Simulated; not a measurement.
# C2Sc2, r2SCAN: a self-consistent calculation at fixed positions

Program: an electronic-structure code (development build), plane waves with its own PAW datasets. The cell is a stack of two films. It was generated, and needn't be a real material.

## Input

Lengths are in Å, energies in eV and positions fractional. Keys for the starting density, mixing and convergence are left out.

```yaml
crystal:
  lattice:
    - [2.772955, -0.020083, -0.011182]
    - [-1.345242, 2.326101, 0.015455]
    - [-0.029728, 0.031468, 7.431927]
  atoms:
    - { symbol: C, position: [0.657209, 0.160104, 0.099763] }
    - { symbol: C, position: [0.32861, 0.469565, 0.146978] }
    - { symbol: Sc, position: [0.088019, 0.949841, 0.786648] }
    - { symbol: Sc, position: [0.597448, 0.418086, 0.438687] }
kpoints:
  mp_grid: { grid: [7, 8, 3], shift: [0.0, 0.5, 0.5] }
magnetization:
  spin_polarized: false
scf:
  occupations: { method: fermi_dirac }
  lower_state_search: "off"
hamiltonian:
  pseudopotentials: { kind: paw }
  xc: r2scan
basis:
  ecutwfc: 500
```

## Result

- Free energy: -4781.3524 eV per cell, -1195.3381 eV per atom (its zero depends on the PAW datasets)
- Energy extrapolated to zero smearing: -4781.3078 eV per cell
- Valence electrons: 30
- k-points at the start of the run: 84
- Spin: not polarised

Electrons near each atom are the smooth valence density's integral over a sphere (radii in Å: C 1.06, Sc 1.40). The spheres may overlap, only waves up to 11 Å⁻¹ are summed, and the values aren't ionic charges.

| Atom | Electrons |
|---|---|
| C 1 | 4.11 |
| C 2 | 4.14 |
| Sc 3 | 9.99 |
| Sc 4 | 10.09 |

Long-wave Fourier components of the smooth valence density, as its integral over the cell times exp(-iG·r), in electrons:

| h k l | d, Å | Re | Im |
|---|---|---|---|
| 0 0 1 | 7.431 | -1.82 | 0.91 |
| 0 0 2 | 3.716 | -1.23 | 3.21 |
| 0 0 3 | 2.477 | -7.73 | -11.3 |
| 1 0 0 | 2.390 | -1.69 | 0.17 |
| 1 -1 0 | 2.368 | 4.72 | -6.99 |
| 0 1 0 | 2.316 | -0.39 | -2.66 |
| 1 0 -1 | 2.277 | 0.31 | -9.46 |
| 1 0 1 | 2.274 | 6.44 | 3.74 |
| 1 -1 -1 | 2.264 | -4.76 | 1.55 |
| 1 -1 1 | 2.249 | 0.99 | 6.02 |
| 0 1 1 | 2.217 | 1.34 | 7.85 |
| 0 1 -1 | 2.206 | 7.79 | -5.38 |
| 1 0 -2 | 2.013 | -4.81 | 3.90 |
| 1 0 2 | 2.008 | -6.31 | 4.69 |

This state isn't known to be the ground state.
